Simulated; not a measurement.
# TmPb3, PBE: a self-consistent calculation at fixed positions

Program: an electronic-structure code (development build), plane waves with its own PAW datasets. The cell matches entry 1522333 of the Crystallography Open Database, at 1.016 times its volume per atom.

## Input

Lengths are in Å, energies in eV and positions fractional. Keys for the starting density, mixing and convergence are left out.

```yaml
crystal:
  lattice:
    - [4.818805, 0.0, 0.0]
    - [0.0, 4.818805, 0.0]
    - [0.0, 0.0, 4.818805]
  atoms:
    - { symbol: Tm, position: [0.0, 0.0, 0.0] }
    - { symbol: Pb, position: [0.0, 0.5, 0.5] }
    - { symbol: Pb, position: [0.5, 0.0, 0.5] }
    - { symbol: Pb, position: [0.5, 0.5, 0.0] }
kpoints:
  mp_grid: { grid: [4, 4, 4], shift: [0.0, 0.0, 0.0] }
magnetization:
  spin_polarized: false
scf:
  occupations: { method: fermi_dirac }
  lower_state_search: "off"
hamiltonian:
  pseudopotentials: { kind: paw }
  xc: pbe
basis:
  ecutwfc: 420
```

## Result

- Free energy: -48631.9267 eV per cell, -12157.9817 eV per atom (its zero depends on the PAW datasets)
- Energy extrapolated to zero smearing: -48631.7487 eV per cell
- Valence electrons: 65
- k-points at the start of the run: 10
- Spin: not polarised

Electrons near each atom are the smooth valence density's integral over a sphere (radii in Å: Tm 1.40, Pb 1.40). The spheres may overlap, only waves up to 11 Å⁻¹ are summed, and the values aren't ionic charges.

| Atom | Electrons |
|---|---|
| Tm 1 | 20.86 |
| Pb 2 | 12.04 |
| Pb 3 | 12.04 |
| Pb 4 | 12.04 |

Long-wave Fourier components of the smooth valence density, as its integral over the cell times exp(-iG·r), in electrons:

| h k l | d, Å | Re | Im |
|---|---|---|---|
| 0 0 1 | 4.819 | 8.64 | 0.00 |
| 0 1 0 | 4.819 | 8.64 | 0.00 |
| 1 0 0 | 4.819 | 8.64 | 0.00 |
| 0 1 1 | 3.407 | 8.37 | 0.00 |
| 0 1 -1 | 3.407 | 8.37 | 0.00 |
| 1 0 1 | 3.407 | 8.37 | 0.00 |
| 1 0 -1 | 3.407 | 8.37 | 0.00 |
| 1 1 0 | 3.407 | 8.37 | 0.00 |
| 1 -1 0 | 3.407 | 8.37 | 0.00 |
| 1 1 1 | 2.782 | 35.7 | 0.00 |
| 1 1 -1 | 2.782 | 35.7 | 0.00 |
| 1 -1 1 | 2.782 | 35.7 | 0.00 |
| 1 -1 -1 | 2.782 | 35.7 | 0.00 |
| 0 0 2 | 2.409 | 30.8 | 0.00 |

This state isn't known to be the ground state.
